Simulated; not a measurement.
# Na2Sc2Se4, HSE06: a self-consistent calculation at fixed positions

Program: an electronic-structure code (development build), plane waves with its own PAW datasets. The cell is strained, with displaced atoms. It was generated, and needn't be a real material.

## Input

Lengths are in Å, energies in eV and positions fractional. Keys for the starting density, mixing and convergence are left out.

```yaml
crystal:
  lattice:
    - [6.025563, 3.440635, -0.012995]
    - [-2.017457, 3.456113, 0.00027]
    - [-0.007214, -2.307688, 7.065039]
  atoms:
    - { symbol: Na, position: [0.977851, 0.013845, 0.990079] }
    - { symbol: Na, position: [0.500391, 0.514287, 0.023586] }
    - { symbol: Sc, position: [0.241766, 0.73376, 0.471509] }
    - { symbol: Sc, position: [0.758018, 0.229392, 0.505054] }
    - { symbol: Se, position: [0.115702, 0.311368, 0.709682] }
    - { symbol: Se, position: [0.618213, 0.876054, 0.726875] }
    - { symbol: Se, position: [0.374481, 0.141979, 0.291628] }
    - { symbol: Se, position: [0.86433, 0.638892, 0.279124] }
kpoints:
  mp_grid: { grid: [2, 3, 2], shift: [0, 0, 0] }
magnetization:
  spin_polarized: false
scf:
  occupations: { method: fermi_dirac }
hamiltonian:
  pseudopotentials: { kind: paw }
  xc: hse06
basis:
  ecutwfc: 420
```

## Result

The hybrid ran on the mesh above. Its free energy and density were then corrected to a 3×5×3 mesh, by adding the change that a PBE run showed between the two meshes.

- Free energy: -29140.8808 eV per cell, -3642.6101 eV per atom (its zero depends on the PAW datasets)
- Valence electrons: 104
- k-points at the start of the run: 8
- Spin: not polarised

Electrons near each atom are the smooth valence density's integral over a sphere (radii in Å: Na 1.40, Sc 1.40, Se 1.40). The spheres may overlap, only waves up to 11 Å⁻¹ are summed, and the values aren't ionic charges.

| Atom | Electrons |
|---|---|
| Na 1 | 8.22 |
| Na 2 | 8.22 |
| Sc 3 | 9.34 |
| Sc 4 | 9.32 |
| Se 5 | 15.10 |
| Se 6 | 15.07 |
| Se 7 | 15.17 |
| Se 8 | 15.13 |

Long-wave Fourier components of the smooth valence density, as its integral over the cell times exp(-iG·r), in electrons:

| h k l | d, Å | Re | Im |
|---|---|---|---|
| 0 0 1 | 7.063 | -15.0 | -1.89 |
| 1 0 0 | 6.843 | 0.36 | 2.01 |
| 1 0 -1 | 5.379 | 0.33 | 0.64 |
| 1 0 1 | 4.553 | -2.48 | 4.41 |
| 0 1 0 | 3.850 | 4.29 | -2.95 |
| 0 1 -1 | 3.850 | -5.10 | -3.77 |
| 0 0 2 | 3.531 | -16.5 | 1.85 |
| 1 -1 0 | 3.436 | 6.73 | 3.26 |
| 2 0 0 | 3.421 | 0.81 | 1.92 |
| 1 1 -1 | 3.408 | 3.01 | -0.31 |
| 1 0 -2 | 3.373 | -0.78 | -0.28 |
| 1 -1 1 | 3.305 | -19.5 | 1.85 |
| 2 0 -1 | 3.301 | -18.5 | -2.94 |
| 1 1 0 | 3.281 | -18.1 | -2.86 |

This state isn't known to be the ground state.
